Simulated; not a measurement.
# Ga16P15C, r2SCAN: a self-consistent calculation at fixed positions

Program: an electronic-structure code (development build), plane waves with its own PAW datasets. The cell is a crystal's, with a point defect. It was generated, and needn't be a real material.

## Input

Lengths are in Å, energies in eV and positions fractional. Keys for the starting density, mixing and convergence are left out.

```yaml
crystal:
  lattice:
    - [-5.40759202, 5.40759202, 5.40759202]
    - [5.40759202, -5.40759202, 5.40759202]
    - [5.40759202, 5.40759202, -5.40759202]
  atoms:
    - { symbol: Ga, position: [0.0, 0.0, 0.997195375] }
    - { symbol: Ga, position: [0.0, 0.247195375, 0.75] }
    - { symbol: Ga, position: [0.0, 0.5, 0.5] }
    - { symbol: Ga, position: [0.0, 0.75, 0.25] }
    - { symbol: Ga, position: [0.247195375, 0.0, 0.75] }
    - { symbol: Ga, position: [0.25, 0.25, 0.5] }
    - { symbol: Ga, position: [0.25, 0.5, 0.25] }
    - { symbol: Ga, position: [0.25, 0.75, 0.0] }
    - { symbol: Ga, position: [0.5, 0.0, 0.5] }
    - { symbol: Ga, position: [0.5, 0.25, 0.25] }
    - { symbol: Ga, position: [0.5, 0.5, 0.0] }
    - { symbol: Ga, position: [0.5, 0.75, 0.75] }
    - { symbol: Ga, position: [0.75, 0.0, 0.25] }
    - { symbol: Ga, position: [0.75, 0.25, 0.0] }
    - { symbol: Ga, position: [0.75, 0.5, 0.75] }
    - { symbol: Ga, position: [0.752804625, 0.752804625, 0.502804625] }
    - { symbol: P, position: [0.25, 0.25, 0.25] }
    - { symbol: P, position: [0.25, 0.5, 0.0] }
    - { symbol: P, position: [0.25, 0.75, 0.75] }
    - { symbol: P, position: [0.25, 0.0, 0.5] }
    - { symbol: P, position: [0.5, 0.25, 0.0] }
    - { symbol: P, position: [0.5, 0.5, 0.75] }
    - { symbol: P, position: [0.5, 0.75, 0.5] }
    - { symbol: P, position: [0.5, 0.0, 0.25] }
    - { symbol: P, position: [0.75, 0.25, 0.75] }
    - { symbol: P, position: [0.75, 0.5, 0.5] }
    - { symbol: P, position: [0.75, 0.75, 0.25] }
    - { symbol: P, position: [0.75, 0.0, 0.0] }
    - { symbol: P, position: [0.0, 0.25, 0.5] }
    - { symbol: P, position: [0.0, 0.5, 0.25] }
    - { symbol: P, position: [0.0, 0.75, 0.0] }
    - { symbol: C, position: [0.0, 0.0, 0.75], spin: 1.0 }
kpoints:
  mp_grid: { grid: [3, 3, 3], shift: [0.0, 0.0, 0.0] }
magnetization:
  spin_polarized: true
scf:
  occupations: { method: fermi_dirac }
hamiltonian:
  pseudopotentials: { kind: paw }
  xc: r2scan
basis:
  ecutwfc: 500
```

## Result

- Free energy: -72295.7994 eV per cell, -2259.2437 eV per atom (its zero depends on the PAW datasets)
- Energy extrapolated to zero smearing: -72295.7522 eV per cell
- Valence electrons: 287
- k-points at the start of the run: 4
- Spin: collinear, with every site's spin moment under 0.01 μB

Electrons near each atom are the smooth valence density's integral over a sphere (radii in Å: Ga 1.40, P 1.39, C 1.06). The spheres may overlap, only waves up to 11 Å⁻¹ are summed, and the values aren't ionic charges.

| Atom | Electrons |
|---|---|
| Ga 1 | 12.21 |
| Ga 2 | 12.21 |
| Ga 3 | 12.37 |
| Ga 4 | 12.37 |
| Ga 5 | 12.21 |
| Ga 6 | 12.37 |
| Ga 7 | 12.37 |
| Ga 8 | 12.37 |
| Ga 9 | 12.37 |
| Ga 10 | 12.37 |
| Ga 11 | 12.37 |
| Ga 12 | 12.37 |
| Ga 13 | 12.37 |
| Ga 14 | 12.37 |
| Ga 15 | 12.37 |
| Ga 16 | 12.21 |
| P 17 | 4.71 |
| P 18 | 4.71 |
| P 19 | 4.71 |
| P 20 | 4.71 |
| P 21 | 4.71 |
| P 22 | 4.72 |
| P 23 | 4.71 |
| P 24 | 4.72 |
| P 25 | 4.71 |
| P 26 | 4.71 |
| P 27 | 4.71 |
| P 28 | 4.71 |
| P 29 | 4.71 |
| P 30 | 4.72 |
| P 31 | 4.71 |
| C 32 | 3.37 |

Long-wave Fourier components of the smooth valence density, as its integral over the cell times exp(-iG·r), in electrons:

| h k l | d, Å | Re | Im |
|---|---|---|---|
| 1 0 -1 | 7.647 | 0.00 | 0.07 |
| 1 -1 0 | 7.647 | -0.07 | 0.00 |
| 0 0 1 | 7.647 | 0.00 | -0.07 |
| 0 1 0 | 7.647 | -0.07 | 0.00 |
| 0 1 -1 | 7.647 | 0.00 | 0.07 |
| 1 0 0 | 7.647 | -0.07 | 0.00 |
| 1 1 -1 | 5.408 | 0.00 | -0.63 |
| 1 -1 1 | 5.408 | 0.00 | 0.63 |
| 1 -1 -1 | 5.408 | 0.00 | -0.63 |
| 1 1 -2 | 4.415 | -0.47 | -0.39 |
| 2 0 -1 | 4.415 | -0.39 | -0.47 |
| 2 -1 0 | 4.415 | 0.47 | -0.39 |
| 2 -1 -1 | 4.415 | -0.39 | -0.47 |
| 0 1 1 | 4.415 | -0.39 | 0.47 |

This state isn't known to be the ground state.
